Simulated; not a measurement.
# Cs2La2Ni2Te6, PBE: a self-consistent calculation at fixed positions

Program: an electronic-structure code (development build), plane waves with its own PAW datasets. The cell is a known structure type with other elements put in, then strained and with its atoms displaced. It was generated, and needn't be a real material.

## Input

Lengths are in Å, energies in eV and positions fractional. Keys for the starting density, mixing and convergence are left out.

```yaml
crystal:
  lattice:
    - [4.336374, 0.059722, -0.017791]
    - [2.055469, -8.137604, -0.22829]
    - [0.046688, -0.305045, -11.483005]
  atoms:
    - { symbol: Cs, position: [0.311126, 0.456767, 0.286711] }
    - { symbol: Cs, position: [0.789227, 0.503801, 0.765909] }
    - { symbol: La, position: [0.021102, 0.97059, 0.49584] }
    - { symbol: La, position: [0.009885, 0.986626, 0.99108] }
    - { symbol: Ni, position: [0.465107, 0.083258, 0.77953] }
    - { symbol: Ni, position: [0.438804, 0.925658, 0.225375] }
    - { symbol: Te, position: [0.382452, 0.222654, 0.547551] }
    - { symbol: Te, position: [0.608092, 0.74796, 0.026747] }
    - { symbol: Te, position: [0.622107, 0.782297, 0.446502] }
    - { symbol: Te, position: [0.32581, 0.25182, 0.969531] }
    - { symbol: Te, position: [0.035424, 0.873363, 0.730044] }
    - { symbol: Te, position: [0.854112, 0.172739, 0.25202] }
kpoints:
  mp_grid: { grid: [4, 3, 2], shift: [0.0, 0.0, 0.0] }
magnetization:
  spin_polarized: false
scf:
  occupations: { method: fermi_dirac, width: 0.0214 }
  lower_state_search: "off"
hamiltonian:
  pseudopotentials: { kind: paw }
  xc: pbe
basis:
  ecutwfc: 420
```

## Result

- Free energy: -77406.4814 eV per cell, -6450.5401 eV per atom (its zero depends on the PAW datasets)
- Energy extrapolated to zero smearing: -77406.4665 eV per cell
- Valence electrons: 172
- k-points at the start of the run: 14
- Spin: not polarised

Electrons near each atom are the smooth valence density's integral over a sphere (radii in Å: Cs 1.40, La 1.40, Ni 1.38, Te 1.40). The spheres may overlap, only waves up to 11 Å⁻¹ are summed, and the values aren't ionic charges.

| Atom | Electrons |
|---|---|
| Cs 1 | 6.75 |
| Cs 2 | 6.69 |
| La 3 | 8.53 |
| La 4 | 8.34 |
| Ni 5 | 17.23 |
| Ni 6 | 17.13 |
| Te 7 | 14.14 |
| Te 8 | 14.22 |
| Te 9 | 14.35 |
| Te 10 | 14.20 |
| Te 11 | 14.23 |
| Te 12 | 14.13 |

Long-wave Fourier components of the smooth valence density, as its integral over the cell times exp(-iG·r), in electrons:

| h k l | d, Å | Re | Im |
|---|---|---|---|
| 0 0 1 | 11.470 | 3.81 | 0.06 |
| 0 1 0 | 8.156 | 56.4 | -2.78 |
| 0 1 1 | 6.822 | 4.26 | 0.77 |
| 0 1 -1 | 6.485 | -5.83 | -3.92 |
| 0 0 2 | 5.735 | -6.39 | 4.79 |
| 0 1 2 | 4.814 | -10.9 | 2.43 |
| 0 1 -2 | 4.577 | -15.9 | 8.82 |
| 1 0 0 | 4.219 | -30.8 | -6.20 |
| 1 1 0 | 4.161 | -28.5 | -5.15 |
| 0 2 0 | 4.078 | -15.0 | 7.26 |
| 1 0 -1 | 3.966 | -12.7 | -9.72 |
| 1 0 1 | 3.953 | 4.81 | 4.66 |
| 1 1 1 | 3.940 | -26.9 | -15.5 |
| 0 2 1 | 3.909 | 9.37 | 1.54 |

This state isn't known to be the ground state.
